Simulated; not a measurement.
# In2Cd2Te4, LDA with spin-orbit coupling: a self-consistent calculation at fixed positions

Program: an electronic-structure code (development build), plane waves with its own PAW datasets. The cell is a known structure type with other elements put in, then strained and with its atoms displaced. It was generated, and needn't be a real material.

## Input

Lengths are in Å, energies in eV and positions fractional. Keys for the starting density, mixing and convergence are left out.

```yaml
crystal:
  lattice:
    - [0.013495, 6.554571, 0.058873]
    - [6.534162, 0.013495, -0.0684]
    - [3.338089, 3.228723, -6.06912]
  atoms:
    - { symbol: In, position: [0.471249, 0.46681, 0.051485] }
    - { symbol: In, position: [0.233501, 0.765668, 0.536206] }
    - { symbol: Cd, position: [0.990974, 0.972806, 0.987056] }
    - { symbol: Cd, position: [0.795417, 0.248297, 0.465676] }
    - { symbol: Te, position: [0.411009, 0.408796, 0.705033] }
    - { symbol: Te, position: [0.605495, 0.147993, 0.267498] }
    - { symbol: Te, position: [0.876281, 0.893097, 0.755425] }
    - { symbol: Te, position: [0.158206, 0.640757, 0.253437] }
kpoints:
  mp_grid: { grid: [3, 3, 3], shift: [0.5, 0.5, 0.5] }
magnetization:
  noncollinear: true
  spin_orbit: true
scf:
  occupations: { method: fermi_dirac }
hamiltonian:
  pseudopotentials: { kind: paw_fr }
  xc: lda
basis:
  ecutwfc: 420
```

## Result

- Free energy: -54477.1882 eV per cell, -6809.6485 eV per atom (its zero depends on the PAW datasets)
- Energy extrapolated to zero smearing: -54477.1236 eV per cell
- Valence electrons: 130
- k-points at the start of the run: 14
- Spin: spinor wavefunctions, with every site's spin moment under 0.01 μB

Electrons near each atom are the smooth valence density's integral over a sphere (radii in Å: In 1.40, Cd 1.40, Te 1.40). The spheres may overlap, only waves up to 11 Å⁻¹ are summed, and the values aren't ionic charges.

| Atom | Electrons |
|---|---|
| In 1 | 11.69 |
| In 2 | 11.66 |
| Cd 3 | 18.84 |
| Cd 4 | 18.89 |
| Te 5 | 14.16 |
| Te 6 | 14.35 |
| Te 7 | 14.37 |
| Te 8 | 14.23 |

Long-wave Fourier components of the smooth valence density, as its integral over the cell times exp(-iG·r), in electrons:

| h k l | d, Å | Re | Im |
|---|---|---|---|
| 0 0 1 | 6.063 | -5.12 | -3.83 |
| 1 0 0 | 5.810 | 7.85 | 4.41 |
| 0 1 1 | 5.803 | 0.03 | 16.0 |
| 1 0 1 | 5.722 | 5.73 | 0.62 |
| 0 1 0 | 5.701 | 6.68 | -5.40 |
| 1 1 1 | 4.637 | -1.04 | 7.10 |
| 1 -1 0 | 4.617 | 1.32 | -0.09 |
| 1 -1 -1 | 3.723 | 46.1 | -47.0 |
| 1 1 2 | 3.687 | 38.3 | -40.7 |
| 1 1 0 | 3.679 | 55.8 | 45.0 |
| 1 -1 1 | 3.625 | 42.8 | 38.1 |
| 0 1 2 | 3.470 | 14.6 | 7.09 |
| 1 0 -1 | 3.468 | 5.40 | -9.46 |
| 1 0 2 | 3.413 | -0.36 | 16.9 |

This state isn't known to be the ground state.
